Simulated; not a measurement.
# Ce2H4, r2SCAN: a self-consistent calculation at fixed positions

Program: an electronic-structure code (development build), plane waves with its own PAW datasets. The cell is strained, with displaced atoms. It was generated, and needn't be a real material.

## Input

Lengths are in Å, energies in eV and positions fractional. Keys for the starting density, mixing and convergence are left out.

```yaml
crystal:
  lattice:
    - [-2.770391, 0.015868, 2.78633]
    - [2.747363, 0.024184, 2.763302]
    - [0.008315, 5.529769, 0.040052]
  atoms:
    - { symbol: Ce, position: [0.99045, 0.03649, 0.008627] }
    - { symbol: Ce, position: [0.525762, 0.477283, 0.514862] }
    - { symbol: H, position: [0.039608, 0.488738, 0.224303] }
    - { symbol: H, position: [0.477386, 0.987117, 0.748628] }
    - { symbol: H, position: [0.002726, 0.52319, 0.756238] }
    - { symbol: H, position: [0.496156, 0.005872, 0.265199] }
kpoints:
  mp_grid: { grid: [5, 5, 3], shift: [0.0, 0.5, 0.0] }
magnetization:
  spin_polarized: false
scf:
  occupations: { method: fermi_dirac }
  lower_state_search: standard
hamiltonian:
  pseudopotentials: { kind: paw }
  xc: r2scan
basis:
  ecutwfc: 500
```

## Result

- Free energy: -13246.4883 eV per cell, -2207.7480 eV per atom (its zero depends on the PAW datasets)
- Energy extrapolated to zero smearing: -13246.2823 eV per cell
- Valence electrons: 28
- k-points at the start of the run: 38
- Spin: not polarised

Electrons near each atom are the smooth valence density's integral over a sphere (radii in Å: Ce 1.40, H 0.66). The spheres may overlap, only waves up to 11 Å⁻¹ are summed, and the values aren't ionic charges.

| Atom | Electrons |
|---|---|
| Ce 1 | 9.25 |
| Ce 2 | 9.23 |
| H 3 | 0.69 |
| H 4 | 0.68 |
| H 5 | 0.69 |
| H 6 | 0.68 |

Long-wave Fourier components of the smooth valence density, as its integral over the cell times exp(-iG·r), in electrons:

| h k l | d, Å | Re | Im |
|---|---|---|---|
| 0 0 1 | 5.529 | 0.12 | 0.36 |
| 1 0 0 | 3.929 | 0.06 | 1.07 |
| 0 1 0 | 3.896 | -0.09 | -2.33 |
| 1 0 1 | 3.215 | 9.98 | -1.22 |
| 0 1 1 | 3.204 | 9.19 | -1.14 |
| 1 0 -1 | 3.191 | 10.2 | 0.15 |
| 0 1 -1 | 3.167 | 9.54 | 0.29 |
| 1 1 0 | 2.775 | 5.07 | -0.66 |
| 0 0 2 | 2.765 | 5.00 | -1.23 |
| 1 -1 0 | 2.759 | 4.73 | -0.01 |
| 1 1 1 | 2.494 | 0.05 | -0.31 |
| 1 -1 -1 | 2.472 | -0.47 | 1.73 |
| 1 1 -1 | 2.466 | -0.25 | -0.55 |
| 1 -1 1 | 2.466 | 0.39 | 1.88 |

This state isn't known to be the ground state.
